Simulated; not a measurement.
# O6La2Co2, r2SCAN: a self-consistent calculation at fixed positions

Program: an electronic-structure code (development build), plane waves with its own PAW datasets. The cell matches entry 1533633 of the Crystallography Open Database, at 0.992 times its volume per atom.

## Input

Lengths are in Å, energies in eV and positions fractional. Keys for the starting density, mixing and convergence are left out.

```yaml
crystal:
  lattice:
    - [2.603479, 2.708786, 3.805397]
    - [2.603479, -2.708786, 3.805397]
    - [5.347254, 0.0, 0.0]
  atoms:
    - { symbol: O, position: [0.6932, 0.3068, 0.25] }
    - { symbol: O, position: [0.3068, 0.6932, 0.75] }
    - { symbol: La, position: [0.25019, 0.74981, 0.25] }
    - { symbol: La, position: [0.74981, 0.25019, 0.75] }
    - { symbol: O, position: [0.2625, 0.1961, 0.7948] }
    - { symbol: O, position: [0.8039, 0.7375, 0.7052] }
    - { symbol: O, position: [0.7375, 0.8039, 0.2052] }
    - { symbol: O, position: [0.1961, 0.2625, 0.2948] }
    - { symbol: Co, position: [0.5, 0.0, 0.5] }
    - { symbol: Co, position: [0.0, 0.5, 0.0] }
kpoints:
  mp_grid: { grid: [4, 4, 4], shift: [0.5, 0.5, 0.5] }
magnetization:
  spin_polarized: false
scf:
  occupations: { method: fermi_dirac }
  lower_state_search: "off"
hamiltonian:
  pseudopotentials: { kind: paw }
  xc: r2scan
basis:
  ecutwfc: 500
```

## Result

- Free energy: -26213.7241 eV per cell, -2621.3724 eV per atom (its zero depends on the PAW datasets)
- Energy extrapolated to zero smearing: -26213.7141 eV per cell
- Valence electrons: 92
- k-points at the start of the run: 20
- Spin: not polarised

Electrons near each atom are the smooth valence density's integral over a sphere (radii in Å: O 0.95, La 1.40, Co 1.39). The spheres may overlap, only waves up to 11 Å⁻¹ are summed, and the values aren't ionic charges.

| Atom | Electrons |
|---|---|
| O 1 | 5.75 |
| O 2 | 5.75 |
| La 3 | 8.22 |
| La 4 | 8.22 |
| O 5 | 5.76 |
| O 6 | 5.76 |
| O 7 | 5.76 |
| O 8 | 5.76 |
| Co 9 | 17.74 |
| Co 10 | 17.74 |

Long-wave Fourier components of the smooth valence density, as the integral over the cell of the density times exp(-iG·r), in electrons:

| h k l | d, Å | Re | Im |
|---|---|---|---|
| 0 1 0 | 4.414 | -1.05 | 0.00 |
| 1 0 0 | 4.414 | -1.05 | 0.00 |
| 1 1 0 | 3.805 | -25.7 | 0.00 |
| 0 1 1 | 3.805 | -25.1 | 0.00 |
| 1 0 1 | 3.805 | 25.1 | 0.00 |
| 1 -1 0 | 2.709 | -21.2 | 0.00 |
| 0 1 -1 | 2.709 | -20.9 | 0.00 |
| 1 0 -1 | 2.709 | 20.9 | 0.00 |
| 1 2 1 | 2.673 | 22.4 | 0.00 |
| 2 1 1 | 2.673 | -22.4 | 0.00 |
| 1 1 2 | 2.673 | -22.2 | 0.00 |
| 1 -1 1 | 2.309 | 0.94 | 0.00 |
| 1 -1 -1 | 2.309 | -0.94 | 0.00 |
| 0 2 1 | 2.297 | 10.7 | 0.00 |

This state isn't known to be the ground state. Spin polarisation was switched off, and a magnetic state may lie much lower.
